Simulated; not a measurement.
# Li4Tl2Mg2, PBE: a self-consistent calculation at fixed positions

Program: an electronic-structure code (development build), plane waves with its own PAW datasets. The cell is strained, with displaced atoms. It was generated, and needn't be a real material.

## Input

Lengths are in Å, energies in eV and positions fractional. Keys for the starting density, mixing and convergence are left out.

```yaml
crystal:
  lattice:
    - [-3.44811, 0.055094, 3.449012]
    - [3.413129, 0.048236, 3.414031]
    - [-0.006858, 6.806363, 0.10333]
  atoms:
    - { symbol: Li, position: [0.999519, 0.511846, 0.239619] }
    - { symbol: Li, position: [0.488704, 0.972049, 0.759646] }
    - { symbol: Li, position: [0.99591, 0.521519, 0.731919] }
    - { symbol: Li, position: [0.444015, 0.018856, 0.256584] }
    - { symbol: Tl, position: [0.046509, 0.073011, 0.487043] }
    - { symbol: Tl, position: [0.516636, 0.472541, 0.986993] }
    - { symbol: Mg, position: [0.979212, 0.987061, 0.988403] }
    - { symbol: Mg, position: [0.499736, 0.511646, 0.484111] }
kpoints:
  mp_grid: { grid: [4, 4, 3], shift: [0.0, 0.5, 0.5] }
magnetization:
  spin_polarized: false
scf:
  occupations: { method: cold, width: 0.1004 }
  lower_state_search: "off"
hamiltonian:
  pseudopotentials: { kind: paw }
  xc: pbe
basis:
  ecutwfc: 420
```

## Result

- Free energy: -27555.7368 eV per cell, -3444.4671 eV per atom (its zero depends on the PAW datasets)
- Energy extrapolated to zero smearing: -27555.7370 eV per cell
- Valence electrons: 58
- k-points at the start of the run: 24
- Spin: not polarised

Electrons near each atom are the smooth valence density's integral over a sphere (radii in Å: Li 1.40, Tl 1.40, Mg 1.40). The spheres may overlap, only waves up to 11 Å⁻¹ are summed, and the values aren't ionic charges.

| Atom | Electrons |
|---|---|
| Li 1 | 2.70 |
| Li 2 | 2.68 |
| Li 3 | 2.68 |
| Li 4 | 2.79 |
| Tl 5 | 11.36 |
| Tl 6 | 11.33 |
| Mg 7 | 8.80 |
| Mg 8 | 8.82 |

Long-wave Fourier components of the smooth valence density, as its integral over the cell times exp(-iG·r), in electrons:

| h k l | d, Å | Re | Im |
|---|---|---|---|
| 0 0 1 | 6.804 | -0.05 | -0.26 |
| 1 0 0 | 4.876 | -0.30 | -1.69 |
| 0 1 0 | 4.827 | -0.91 | -4.19 |
| 1 0 1 | 4.007 | -2.87 | 4.37 |
| 0 1 1 | 3.974 | -1.77 | 2.48 |
| 1 0 -1 | 3.921 | -0.68 | 4.68 |
| 0 1 -1 | 3.900 | 0.27 | 2.44 |
| 1 -1 0 | 3.430 | 22.5 | -1.10 |
| 1 1 0 | 3.430 | 20.5 | -4.39 |
| 0 0 2 | 3.402 | 22.3 | 4.83 |
| 1 1 1 | 3.101 | 1.18 | 7.30 |
| 1 -1 1 | 3.065 | -0.71 | -3.57 |
| 1 -1 -1 | 3.061 | 0.53 | -2.82 |
| 1 1 -1 | 3.026 | 2.41 | 7.18 |

This state isn't known to be the ground state.
